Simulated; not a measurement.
# La3Ag3Ge3, a composed functional: a self-consistent calculation at fixed positions

Program: an electronic-structure code (development build), plane waves with its own PAW datasets. The cell is a known structure type with other elements put in, at an estimated volume. It was generated, and needn't be a real material.

## Input

Lengths are in Å, energies in eV and positions fractional. Keys for the starting density, mixing and convergence are left out.

```yaml
crystal:
  lattice:
    - [7.189763, 0.0, 0.0]
    - [-3.594881, 6.226519, 0.0]
    - [0.0, 0.0, 4.248496]
  atoms:
    - { symbol: La, position: [0.41674, 0.0, 0.0] }
    - { symbol: La, position: [0.58326, 0.58326, 0.0] }
    - { symbol: La, position: [0.0, 0.41674, 0.0] }
    - { symbol: Ag, position: [0.75131, 0.0, 0.5] }
    - { symbol: Ag, position: [0.24869, 0.24869, 0.5] }
    - { symbol: Ag, position: [0.0, 0.75131, 0.5] }
    - { symbol: Ge, position: [0.6667, 0.3333, 0.5] }
    - { symbol: Ge, position: [0.3333, 0.6667, 0.5] }
    - { symbol: Ge, position: [0.0, 0.0, 0.0] }
kpoints:
  mp_grid: { grid: [3, 3, 4], shift: [0.0, 0.0, 0.5] }
magnetization:
  spin_polarized: false
scf:
  occupations: { method: fermi_dirac }
  lower_state_search: "off"
hamiltonian:
  pseudopotentials: { kind: paw }
  xc: { exchange: rpbe, correlation: lda }
basis:
  ecutwfc: 420
```

## Result

- Free energy: -54941.2459 eV per cell, -6104.5829 eV per atom (its zero depends on the PAW datasets)
- Energy extrapolated to zero smearing: -54941.2236 eV per cell
- Valence electrons: 132
- k-points at the start of the run: 8
- Spin: not polarised

Electrons near each atom are the smooth valence density's integral over a sphere (radii in Å: La 1.40, Ag 1.40, Ge 1.40). The spheres may overlap, only waves up to 11 Å⁻¹ are summed, and the values aren't ionic charges.

| Atom | Electrons |
|---|---|
| La 1 | 8.36 |
| La 2 | 8.36 |
| La 3 | 8.36 |
| Ag 4 | 18.16 |
| Ag 5 | 18.16 |
| Ag 6 | 18.16 |
| Ge 7 | 13.27 |
| Ge 8 | 13.27 |
| Ge 9 | 13.14 |

Long-wave Fourier components of the smooth valence density, as the integral over the cell of the density times exp(-iG·r), in electrons:

| h k l | d, Å | Re | Im |
|---|---|---|---|
| 0 1 0 | 6.226 | 11.2 | 0.00 |
| 1 0 0 | 6.226 | 11.2 | 0.00 |
| 1 -1 0 | 6.226 | 11.2 | 0.00 |
| 0 0 1 | 4.248 | -38.4 | 0.00 |
| 1 1 0 | 3.595 | 11.8 | 18.3 |
| 1 -2 0 | 3.595 | 11.8 | 18.3 |
| 2 -1 0 | 3.595 | 11.8 | -18.3 |
| 0 1 1 | 3.509 | 3.27 | 0.00 |
| 0 1 -1 | 3.509 | 3.27 | 0.00 |
| 1 0 1 | 3.509 | 3.27 | 0.00 |
| 1 0 -1 | 3.509 | 3.27 | 0.00 |
| 1 -1 1 | 3.509 | 3.28 | 0.00 |
| 1 -1 -1 | 3.509 | 3.28 | 0.00 |
| 0 2 0 | 3.113 | -4.55 | 0.00 |

This state isn't known to be the ground state.
